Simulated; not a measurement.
# Ru4Te8, a composed functional: a self-consistent calculation at fixed positions

Program: an electronic-structure code (development build), plane waves with its own PAW datasets. The cell matches entry 9012341 of the Crystallography Open Database, at 1.044 times its volume per atom.

## Input

Lengths are in Å, energies in eV and positions fractional. Keys for the starting density, mixing and convergence are left out.

```yaml
crystal:
  lattice:
    - [6.48382773, 0.0, 0.0]
    - [0.0, 6.48382773, 0.0]
    - [0.0, 0.0, 6.48382773]
  atoms:
    - { symbol: Ru, position: [0.0, 0.0, 0.0] }
    - { symbol: Ru, position: [0.5, 0.0, 0.5] }
    - { symbol: Ru, position: [0.5, 0.5, 0.0] }
    - { symbol: Ru, position: [0.0, 0.5, 0.5] }
    - { symbol: Te, position: [0.37306, 0.37306, 0.37306] }
    - { symbol: Te, position: [0.12694, 0.62694, 0.87306] }
    - { symbol: Te, position: [0.87306, 0.12694, 0.62694] }
    - { symbol: Te, position: [0.62694, 0.87306, 0.12694] }
    - { symbol: Te, position: [0.62694, 0.62694, 0.62694] }
    - { symbol: Te, position: [0.87306, 0.37306, 0.12694] }
    - { symbol: Te, position: [0.12694, 0.87306, 0.37306] }
    - { symbol: Te, position: [0.37306, 0.12694, 0.87306] }
kpoints:
  mp_grid: { grid: [3, 3, 3], shift: [0.0, 0.0, 0.0] }
magnetization:
  spin_polarized: false
scf:
  occupations: { method: fermi_dirac }
  lower_state_search: "off"
hamiltonian:
  pseudopotentials: { kind: paw }
  xc: { exchange: b88, correlation: pbe }
basis:
  ecutwfc: 420
```

## Result

- Free energy: -79594.4334 eV per cell, -6632.8694 eV per atom (its zero depends on the PAW datasets)
- Energy extrapolated to zero smearing: -79594.4142 eV per cell
- Valence electrons: 192
- k-points at the start of the run: 4
- Spin: not polarised

Electrons near each atom are the smooth valence density's integral over a sphere (radii in Å: Ru 1.40, Te 1.40). The spheres may overlap, only waves up to 11 Å⁻¹ are summed, and the values aren't ionic charges.

| Atom | Electrons |
|---|---|
| Ru 1 | 15.23 |
| Ru 2 | 15.23 |
| Ru 3 | 15.23 |
| Ru 4 | 15.23 |
| Te 5 | 14.16 |
| Te 6 | 14.16 |
| Te 7 | 14.16 |
| Te 8 | 14.16 |
| Te 9 | 14.16 |
| Te 10 | 14.16 |
| Te 11 | 14.16 |
| Te 12 | 14.16 |

Long-wave Fourier components of the smooth valence density, as its integral over the cell times exp(-iG·r), in electrons:

| h k l | d, Å | Re | Im |
|---|---|---|---|
| 1 1 1 | 3.743 | 15.9 | 0.00 |
| 1 1 -1 | 3.743 | 15.9 | 0.00 |
| 1 -1 1 | 3.743 | 15.9 | 0.00 |
| 1 -1 -1 | 3.743 | 15.9 | 0.00 |
| 0 0 2 | 3.242 | 39.6 | 0.00 |
| 0 2 0 | 3.242 | 39.6 | 0.00 |
| 2 0 0 | 3.242 | 39.6 | 0.00 |
| 0 2 1 | 2.900 | 51.8 | 0.00 |
| 0 2 -1 | 2.900 | -51.8 | 0.00 |
| 1 0 2 | 2.900 | 51.8 | 0.00 |
| 1 0 -2 | 2.900 | -51.8 | 0.00 |
| 2 1 0 | 2.900 | 51.8 | 0.00 |
| 2 -1 0 | 2.900 | -51.8 | 0.00 |
| 1 1 2 | 2.647 | -33.3 | 0.00 |

This state isn't known to be the ground state.
